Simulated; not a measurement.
# Ag2Ge2Ca, a composed functional: a self-consistent calculation at fixed positions

Program: an electronic-structure code (development build), plane waves with its own PAW datasets. The cell is strained, with displaced atoms. It was generated, and needn't be a real material.

## Input

Lengths are in Å, energies in eV and positions fractional. Keys for the starting density, mixing and convergence are left out.

```yaml
crystal:
  lattice:
    - [0.00761, 4.246881, 0.046692]
    - [4.432752, 0.00761, 0.024717]
    - [2.188985, 2.068314, -5.512476]
  atoms:
    - { symbol: Ag, position: [0.775149, 0.213515, 0.524575] }
    - { symbol: Ag, position: [0.264989, 0.772353, 0.506191] }
    - { symbol: Ge, position: [0.436826, 0.408576, 0.224491] }
    - { symbol: Ge, position: [0.650437, 0.619911, 0.776807] }
    - { symbol: Ca, position: [0.024922, 0.974338, 0.021628] }
kpoints:
  mp_grid: { grid: [5, 4, 3], shift: [0.0, 0.5, 0.0] }
magnetization:
  spin_polarized: false
scf:
  occupations: { method: fermi_dirac }
  lower_state_search: "off"
hamiltonian:
  pseudopotentials: { kind: paw }
  xc: { exchange: { pbe: 0.22, b88: 0.78 }, correlation: vwn5 }
basis:
  ecutwfc: 420
```

## Result

- Free energy: -25838.1534 eV per cell, -5167.6307 eV per atom (its zero depends on the PAW datasets)
- Energy extrapolated to zero smearing: -25838.1253 eV per cell
- Valence electrons: 76
- k-points at the start of the run: 30
- Spin: not polarised

Electrons near each atom are the smooth valence density's integral over a sphere (radii in Å: Ag 1.40, Ge 1.40, Ca 1.40). The spheres may overlap, only waves up to 11 Å⁻¹ are summed, and the values aren't ionic charges.

| Atom | Electrons |
|---|---|
| Ag 1 | 18.21 |
| Ag 2 | 18.19 |
| Ge 3 | 13.03 |
| Ge 4 | 13.11 |
| Ca 5 | 8.38 |

Long-wave Fourier components of the smooth valence density, as its integral over the cell times exp(-iG·r), in electrons:

| h k l | d, Å | Re | Im |
|---|---|---|---|
| 0 0 1 | 5.547 | -21.1 | 2.10 |
| 0 1 0 | 4.132 | -5.31 | 2.97 |
| 0 1 1 | 4.100 | -13.4 | 1.95 |
| 1 0 0 | 3.994 | -9.15 | 3.55 |
| 1 0 1 | 3.937 | -12.0 | 3.16 |
| 1 1 1 | 3.071 | -1.32 | -3.25 |
| 1 -1 0 | 3.061 | -0.09 | -1.12 |
| 0 1 -1 | 2.855 | 8.29 | -0.01 |
| 0 1 2 | 2.824 | 17.1 | -1.82 |
| 1 0 -1 | 2.819 | 14.7 | -2.54 |
| 0 0 2 | 2.773 | 10.7 | -5.83 |
| 1 0 2 | 2.759 | 17.6 | -6.03 |
| 1 1 0 | 2.714 | 32.2 | -3.37 |
| 1 -1 -1 | 2.689 | 30.6 | -3.12 |

This state isn't known to be the ground state.
